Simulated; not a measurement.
# Cs2Lu2Cd2Se6, a composed functional: a self-consistent calculation at fixed positions

Program: an electronic-structure code (development build), plane waves with its own PAW datasets. The cell is a known structure type with other elements put in, at an estimated volume, with no exact symmetry. It was generated, and needn't be a real material.

## Input

Lengths are in Å, energies in eV and positions fractional. Keys for the starting density, mixing and convergence are left out.

```yaml
crystal:
  lattice:
    - [4.31407979, 0.08263668, -0.04451643]
    - [2.00045962, -8.0202408, 0.01763898]
    - [0.11692143, 0.05530343, -10.84600937]
  atoms:
    - { symbol: Cs, position: [0.752641, 0.514531, 0.254644] }
    - { symbol: Cs, position: [0.252177, 0.506787, 0.753016] }
    - { symbol: Lu, position: [0.958511, 0.016787, 0.503034] }
    - { symbol: Lu, position: [0.002014, 0.990101, 0.997174] }
    - { symbol: Cd, position: [0.449794, 0.079518, 0.245999] }
    - { symbol: Cd, position: [0.54268, 0.915095, 0.750233] }
    - { symbol: Se, position: [0.382164, 0.245178, 0.463528] }
    - { symbol: Se, position: [0.662335, 0.753008, 0.960409] }
    - { symbol: Se, position: [0.622579, 0.752048, 0.548559] }
    - { symbol: Se, position: [0.345773, 0.252825, 0.035359] }
    - { symbol: Se, position: [0.049219, 0.869575, 0.248381] }
    - { symbol: Se, position: [0.926241, 0.131578, 0.749494] }
kpoints:
  mp_grid: { grid: [4, 3, 2], shift: [0.0, 0.0, 0.5] }
magnetization:
  spin_polarized: false
scf:
  occupations: { method: cold, width: 0.0196 }
  lower_state_search: "off"
hamiltonian:
  pseudopotentials: { kind: paw }
  xc:
    exchange: { pbe: { weight: 1.0, kappa: 1.053, mu: 0.1157 } }
    correlation: lyp
basis:
  ecutwfc: 420
```

## Result

- Free energy: -89114.3279 eV per cell, -7426.1940 eV per atom (its zero depends on the PAW datasets)
- Energy extrapolated to zero smearing: -89114.3279 eV per cell
- Valence electrons: 204
- k-points at the start of the run: 12
- Spin: not polarised

Electrons near each atom are the smooth valence density's integral over a sphere (radii in Å: Cs 1.40, Lu 1.40, Cd 1.40, Se 1.40). The spheres may overlap, only waves up to 11 Å⁻¹ are summed, and the values aren't ionic charges.

| Atom | Electrons |
|---|---|
| Cs 1 | 6.68 |
| Cs 2 | 6.69 |
| Lu 3 | 22.72 |
| Lu 4 | 22.72 |
| Cd 5 | 18.74 |
| Cd 6 | 18.81 |
| Se 7 | 15.03 |
| Se 8 | 15.06 |
| Se 9 | 15.04 |
| Se 10 | 14.97 |
| Se 11 | 15.05 |
| Se 12 | 15.06 |

Long-wave Fourier components of the smooth valence density, as its integral over the cell times exp(-iG·r), in electrons:

| h k l | d, Å | Re | Im |
|---|---|---|---|
| 0 0 1 | 10.844 | 0.81 | 2.44 |
| 0 1 0 | 8.057 | 85.2 | 0.47 |
| 0 1 -1 | 6.497 | 10.7 | 3.32 |
| 0 1 1 | 6.438 | -10.6 | 4.32 |
| 0 0 2 | 5.422 | 17.6 | -1.89 |
| 0 1 -2 | 4.518 | 4.16 | -2.18 |
| 0 1 2 | 4.479 | 6.10 | -4.54 |
| 1 0 0 | 4.205 | -0.51 | 6.71 |
| 1 1 0 | 4.125 | -8.28 | 5.63 |
| 0 2 0 | 4.028 | 11.0 | -1.89 |
| 1 0 1 | 3.951 | -14.3 | -6.53 |
| 1 0 -1 | 3.891 | 23.7 | -4.43 |
| 1 1 1 | 3.878 | 12.8 | 0.37 |
| 1 1 -1 | 3.833 | -20.0 | -2.44 |

This state isn't known to be the ground state.
